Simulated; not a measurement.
# BeTe, a composed functional: a self-consistent calculation at fixed positions

Program: an electronic-structure code (development build), plane waves with its own PAW datasets. The cell matches entry 9008838 of the Crystallography Open Database, at 0.976 times its volume per atom.

## Input

Lengths are in Å, energies in eV and positions fractional. Keys for the starting density, mixing and convergence are left out.

```yaml
crystal:
  lattice:
    - [0.0, 2.747196, 2.747196]
    - [2.747196, 0.0, 2.747196]
    - [2.747196, 2.747196, 0.0]
  atoms:
    - { symbol: Be, position: [0.0, 0.0, 0.0] }
    - { symbol: Te, position: [0.25, 0.25, 0.25] }
kpoints:
  mp_grid: { grid: [6, 6, 6], shift: [0.0, 0.0, 0.0] }
magnetization:
  spin_polarized: false
scf:
  occupations: { method: fermi_dirac }
  lower_state_search: "off"
hamiltonian:
  pseudopotentials: { kind: paw }
  xc:
    exchange: { pbe: { weight: 1.0, kappa: 0.804, mu: 0.1632 } }
    correlation: pbe
basis:
  ecutwfc: 420
```

## Result

- Free energy: -7020.7029 eV per cell, -3510.3514 eV per atom (its zero depends on the PAW datasets)
- Energy extrapolated to zero smearing: -7020.7029 eV per cell
- Valence electrons: 18
- k-points at the start of the run: 16
- Spin: not polarised

Electrons near each atom are the smooth valence density's integral over a sphere (radii in Å: Be 1.31, Te 1.40). The spheres may overlap, only waves up to 11 Å⁻¹ are summed, and the values aren't ionic charges.

| Atom | Electrons |
|---|---|
| Be 1 | 2.11 |
| Te 2 | 14.34 |

Long-wave Fourier components of the smooth valence density, as its integral over the cell times exp(-iG·r), in electrons:

| h k l | d, Å | Re | Im |
|---|---|---|---|
| 0 1 0 | 3.172 | 0.67 | -9.87 |
| 1 0 0 | 3.172 | 0.67 | -9.87 |
| 1 1 1 | 3.172 | 0.67 | 9.87 |
| 0 0 1 | 3.172 | 0.67 | -9.87 |
| 0 1 1 | 2.747 | -8.25 | 0.00 |
| 1 0 1 | 2.747 | -8.25 | 0.00 |
| 1 1 0 | 2.747 | -8.25 | 0.00 |
| 1 -1 0 | 1.943 | 5.75 | 0.00 |
| 1 2 1 | 1.943 | 5.75 | 0.00 |
| 2 1 1 | 1.943 | 5.75 | 0.00 |
| 0 1 -1 | 1.943 | 5.75 | 0.00 |
| 1 0 -1 | 1.943 | 5.75 | 0.00 |
| 1 1 2 | 1.943 | 5.75 | 0.00 |
| 0 2 1 | 1.657 | -0.10 | 4.47 |

This state isn't known to be the ground state.
